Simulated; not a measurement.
# SmRe2, PBE +U: a self-consistent calculation at fixed positions

Program: an electronic-structure code (development build), plane waves with its own PAW datasets. The cell is a known structure type with other elements put in, at an estimated volume. It was generated, and needn't be a real material.

## Input

Lengths are in Å, energies in eV and positions fractional. Keys for the starting density, mixing and convergence are left out.

```yaml
crystal:
  lattice:
    - [0.0, 4.07917781, 0.0]
    - [4.07917781, 0.0, 0.0]
    - [2.03958891, 2.03958891, -4.90794734]
  atoms:
    - { symbol: Sm, position: [0.0, 0.0, 0.0], spin: 5.0 }
    - { symbol: Re, position: [0.75, 0.25, 0.5], spin: -2.0 }
    - { symbol: Re, position: [0.25, 0.75, 0.5], spin: 2.0 }
kpoints:
  mp_grid: { grid: [5, 5, 4], shift: [0.5, 0.5, 0.0] }
magnetization:
  spin_polarized: true
scf:
  occupations: { method: fermi_dirac, width: 0.1058 }
hamiltonian:
  pseudopotentials: { kind: paw }
  xc: pbe
  hubbard:
    projectors: atomic
    sites: [{ species: Sm, l: f, u: 8.2, j: 0.46 }]
basis:
  ecutwfc: 420
```

## Result

- Free energy: -29975.6925 eV per cell, -9991.8975 eV per atom (its zero depends on the PAW datasets)
- Energy extrapolated to zero smearing: -29975.6226 eV per cell
- Valence electrons: 46
- k-points at the start of the run: 51 (the crystal's symmetry wasn't imposed)
- Spin: collinear
- Total spin moment of the cell: about 5.0 μB

Electrons near each atom are the smooth valence density's integral over a sphere (radii in Å: Sm 1.40, Re 1.40). The spheres may overlap, only waves up to 11 Å⁻¹ are summed, and the values aren't ionic charges. The spin moments are the program's own, from other spheres that don't overlap.

| Atom | Electrons | Spin moment, μB |
|---|---|---|
| Sm 1 | 13.55 | 5.08 |
| Re 2 | 13.32 | -0.08 |
| Re 3 | 13.32 | -0.08 |

Eigenvalues of the Hubbard occupation matrices (spin up; spin down):

- Sm 1 4f: 0.01 0.01 1.00 1.00 1.00 1.00 1.00; 0.00 0.00 0.01 0.01 0.01 0.01 0.01

Long-wave Fourier components of the smooth valence density, as its integral over the cell times exp(-iG·r), in electrons:

| h k l | d, Å | Re | Im |
|---|---|---|---|
| 0 0 1 | 4.908 | -11.4 | 0.00 |
| 0 1 1 | 3.767 | 10.3 | 0.00 |
| 1 0 1 | 3.767 | 10.3 | 0.00 |
| 0 1 0 | 3.767 | 10.3 | 0.00 |
| 1 0 0 | 3.767 | 10.3 | 0.00 |
| 1 1 1 | 2.884 | -7.37 | 0.00 |
| 1 -1 0 | 2.884 | -7.38 | 0.00 |
| 0 1 2 | 2.552 | 7.09 | 0.00 |
| 1 0 2 | 2.552 | 7.09 | 0.00 |
| 0 1 -1 | 2.552 | 7.09 | 0.00 |
| 1 0 -1 | 2.552 | 7.09 | 0.00 |
| 1 1 2 | 2.487 | 19.9 | 0.00 |
| 1 -1 1 | 2.487 | 19.9 | 0.00 |
| 1 -1 -1 | 2.487 | 19.9 | 0.00 |

This state isn't known to be the ground state. An open f shell has many self-consistent states, and a run often ends in a higher one.
